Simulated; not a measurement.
# Ti2I2, a composed functional: a self-consistent calculation at fixed positions

Program: an electronic-structure code (development build), plane waves with its own PAW datasets. The cell is a known structure type with other elements put in, at an estimated volume. It was generated, and needn't be a real material.

## Input

Lengths are in Å, energies in eV and positions fractional. Keys for the starting density, mixing and convergence are left out.

```yaml
crystal:
  lattice:
    - [2.30675558, 3.56504018, 0.0]
    - [2.30675558, -3.56504018, 0.0]
    - [1.47637186, 0.0, -7.19233696]
  atoms:
    - { symbol: Ti, position: [0.0, 0.0, 0.0] }
    - { symbol: Ti, position: [0.0, 0.0, 0.5] }
    - { symbol: I, position: [0.32, 0.68, 0.75] }
    - { symbol: I, position: [0.68, 0.32, 0.25] }
kpoints:
  mp_grid: { grid: [5, 5, 3], shift: [0.5, 0.5, 0.5] }
magnetization:
  spin_polarized: false
scf:
  occupations: { method: gaussian, width: 0.0118 }
  lower_state_search: "off"
hamiltonian:
  pseudopotentials: { kind: paw }
  xc: { exchange: b88, correlation: lyp }
basis:
  ecutwfc: 420
```

## Result

- Free energy: -20071.4213 eV per cell, -5017.8553 eV per atom (its zero depends on the PAW datasets)
- Energy extrapolated to zero smearing: -20071.4205 eV per cell
- Valence electrons: 58
- k-points at the start of the run: 24
- Spin: not polarised

Electrons near each atom are the smooth valence density's integral over a sphere (radii in Å: Ti 1.40, I 1.40). The spheres may overlap, only waves up to 11 Å⁻¹ are summed, and the values aren't ionic charges.

| Atom | Electrons |
|---|---|
| Ti 1 | 10.65 |
| Ti 2 | 10.65 |
| I 3 | 15.16 |
| I 4 | 15.16 |

Long-wave Fourier components of the smooth valence density, as its integral over the cell times exp(-iG·r), in electrons:

| h k l | d, Å | Re | Im |
|---|---|---|---|
| 0 1 0 | 3.817 | 6.94 | 0.00 |
| 1 0 0 | 3.817 | 6.94 | 0.00 |
| 1 0 1 | 3.637 | 21.1 | 0.00 |
| 0 1 1 | 3.637 | -21.1 | 0.00 |
| 0 0 2 | 3.596 | -6.67 | 0.00 |
| 1 -1 0 | 3.565 | 1.74 | 0.00 |
| 1 -1 1 | 3.194 | -16.3 | 0.00 |
| 1 -1 -1 | 3.194 | 16.3 | 0.00 |
| 0 1 -1 | 3.157 | 19.1 | 0.00 |
| 1 0 -1 | 3.157 | -19.1 | 0.00 |
| 0 1 2 | 2.872 | 22.5 | 0.00 |
| 1 0 2 | 2.872 | 22.5 | 0.00 |
| 1 -1 2 | 2.532 | 23.5 | 0.00 |
| 1 -1 -2 | 2.532 | 23.5 | 0.00 |

This state isn't known to be the ground state.
